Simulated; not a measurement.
# H4Cl4Ce4, PBE +U: a self-consistent calculation at fixed positions

Program: an electronic-structure code (development build), plane waves with its own PAW datasets. The cell is a known structure type with other elements put in, at an estimated volume. It was generated, and needn't be a real material.

## Input

Lengths are in Å, energies in eV and positions fractional. Keys for the starting density, mixing and convergence are left out.

```yaml
crystal:
  lattice:
    - [0.0, 4.44658005, 9.41995043]
    - [-1.92542732, 3.33493805, 0.0]
    - [3.85085465, 2.22329606, -9.41995043]
  atoms:
    - { symbol: H, position: [0.396, 0.604, 0.802] }
    - { symbol: H, position: [0.896, 0.604, 0.302] }
    - { symbol: H, position: [0.104, 0.396, 0.698] }
    - { symbol: H, position: [0.604, 0.396, 0.198] }
    - { symbol: Cl, position: [0.2786, 0.2214, 0.1107] }
    - { symbol: Cl, position: [0.7786, 0.2214, 0.6107] }
    - { symbol: Cl, position: [0.2214, 0.7786, 0.3893] }
    - { symbol: Cl, position: [0.7214, 0.7786, 0.8893] }
    - { symbol: Ce, position: [0.23446, 0.76554, 0.88277], spin: 1.0 }
    - { symbol: Ce, position: [0.73446, 0.76554, 0.38277], spin: 1.0 }
    - { symbol: Ce, position: [0.26554, 0.23446, 0.61723], spin: 1.0 }
    - { symbol: Ce, position: [0.76554, 0.23446, 0.11723], spin: 1.0 }
kpoints:
  mp_grid: { grid: [3, 6, 3], shift: [0.0, 0.0, 0.0] }
magnetization:
  spin_polarized: true
scf:
  occupations: { method: methfessel_paxton, width: 0.022 }
hamiltonian:
  pseudopotentials: { kind: paw }
  xc: pbe
  hubbard:
    projectors: all-electron-ortho-atomic
    sites:
      - { species: Ce, l: f, u_eff: 5.72 }
      - { species: Cl, l: p, u_eff: 0.0 }
    v: [{ species: [Ce, Cl], l: [f, p], v: 0.8, r_cut: 3.381 }]
basis:
  ecutwfc: 420
```

## Result

- Free energy: -30696.8236 eV per cell, -2558.0686 eV per atom (its zero depends on the PAW datasets)
- Energy extrapolated to zero smearing: -30696.8236 eV per cell
- Valence electrons: 80
- k-points at the start of the run: 28 (the crystal's symmetry wasn't imposed)
- Spin: collinear
- Total spin moment of the cell: about 4.1 μB

Electrons near each atom are the smooth valence density's integral over a sphere (radii in Å: H 0.66, Cl 1.28, Ce 1.40). The spheres may overlap, only waves up to 11 Å⁻¹ are summed, and the values aren't ionic charges. The spin moments are the program's own, from other spheres that don't overlap.

| Atom | Electrons | Spin moment, μB |
|---|---|---|
| H 1 | 0.72 | 0.00 |
| H 2 | 0.72 | 0.00 |
| H 3 | 0.72 | 0.00 |
| H 4 | 0.72 | 0.00 |
| Cl 5 | 6.27 | -0.01 |
| Cl 6 | 6.27 | -0.01 |
| Cl 7 | 6.27 | -0.01 |
| Cl 8 | 6.27 | -0.01 |
| Ce 9 | 9.38 | 0.92 |
| Ce 10 | 9.38 | 0.92 |
| Ce 11 | 9.38 | 0.92 |
| Ce 12 | 9.38 | 0.92 |

Long-wave Fourier components of the smooth valence density, as its integral over the cell times exp(-iG·r), in electrons:

| h k l | d, Å | Re | Im |
|---|---|---|---|
| 1 0 -1 | 9.420 | -15.9 | 0.00 |
| 2 0 -2 | 4.710 | -18.1 | 0.00 |
| 1 1 1 | 3.312 | 4.32 | 0.00 |
| 1 0 1 | 3.312 | 4.32 | 0.00 |
| 1 1 -1 | 3.312 | 4.32 | 0.00 |
| 0 0 2 | 3.246 | 2.48 | 0.00 |
| 0 1 0 | 3.246 | 2.47 | 0.00 |
| 2 1 0 | 3.246 | 2.47 | 0.00 |
| 3 0 -3 | 3.140 | 4.22 | 0.00 |
| 0 1 2 | 3.016 | -30.5 | 0.00 |
| 2 0 0 | 3.016 | -30.5 | 0.00 |
| 2 1 -2 | 3.016 | -30.5 | 0.00 |
| 1 0 -3 | 2.872 | 0.65 | 0.00 |
| 1 -1 -1 | 2.872 | 0.69 | 0.00 |

This state isn't known to be the ground state. An open f shell has many self-consistent states, and a run often ends in a higher one.
